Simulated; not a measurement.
# Cr2Eu2Tl4, r2SCAN: a self-consistent calculation at fixed positions

Program: an electronic-structure code (development build), plane waves with its own PAW datasets. The cell is a known structure type with other elements put in, at an estimated volume. It was generated, and needn't be a real material.

## Input

Lengths are in Å, energies in eV and positions fractional. Keys for the starting density, mixing and convergence are left out.

```yaml
crystal:
  lattice:
    - [4.461429, 0.0, 0.0]
    - [2.230715, -5.381754, 0.0]
    - [0.0, 0.0, -8.108726]
  atoms:
    - { symbol: Cr, position: [0.28306, 0.43388, 0.75] }
    - { symbol: Cr, position: [0.71694, 0.56612, 0.25] }
    - { symbol: Eu, position: [0.56698, 0.86604, 0.75] }
    - { symbol: Eu, position: [0.43302, 0.13396, 0.25] }
    - { symbol: Tl, position: [0.14403, 0.71194, 0.44878] }
    - { symbol: Tl, position: [0.85597, 0.28806, 0.94878] }
    - { symbol: Tl, position: [0.85597, 0.28806, 0.55122] }
    - { symbol: Tl, position: [0.14403, 0.71194, 0.05122] }
kpoints:
  mp_grid: { grid: [5, 4, 3], shift: [0.0, 0.0, 0.5] }
magnetization:
  spin_polarized: false
scf:
  occupations: { method: fermi_dirac }
hamiltonian:
  pseudopotentials: { kind: paw }
  xc: r2scan
basis:
  ecutwfc: 500
```

## Result

- Free energy: -70141.7749 eV per cell, -8767.7219 eV per atom (its zero depends on the PAW datasets)
- Energy extrapolated to zero smearing: -70141.5119 eV per cell
- Valence electrons: 114
- k-points at the start of the run: 31 (the crystal's symmetry wasn't imposed)
- Spin: not polarised

Electrons near each atom are the smooth valence density's integral over a sphere (radii in Å: Cr 1.40, Eu 1.40, Tl 1.40). The spheres may overlap, only waves up to 11 Å⁻¹ are summed, and the values aren't ionic charges.

| Atom | Electrons |
|---|---|
| Cr 1 | 13.13 |
| Cr 2 | 13.13 |
| Eu 3 | 14.69 |
| Eu 4 | 14.69 |
| Tl 5 | 11.42 |
| Tl 6 | 11.42 |
| Tl 7 | 11.42 |
| Tl 8 | 11.42 |

Long-wave Fourier components of the smooth valence density, as its integral over the cell times exp(-iG·r), in electrons:

| h k l | d, Å | Re | Im |
|---|---|---|---|
| 0 1 0 | 5.382 | -14.0 | 0.00 |
| 0 1 1 | 4.484 | 2.22 | 0.00 |
| 0 1 -1 | 4.484 | -2.22 | 0.00 |
| 1 1 0 | 4.121 | -4.11 | 0.00 |
| 1 0 0 | 4.121 | -4.11 | 0.00 |
| 0 0 2 | 4.054 | -17.3 | -0.01 |
| 1 1 1 | 3.674 | -3.21 | 0.00 |
| 1 1 -1 | 3.674 | 3.21 | 0.00 |
| 1 0 1 | 3.674 | 3.21 | 0.00 |
| 1 0 -1 | 3.674 | -3.21 | 0.00 |
| 0 1 2 | 3.238 | -1.27 | -0.01 |
| 0 1 -2 | 3.238 | -1.27 | 0.01 |
| 1 1 2 | 2.890 | 33.8 | 0.00 |
| 1 1 -2 | 2.890 | 33.8 | 0.00 |

This state isn't known to be the ground state.
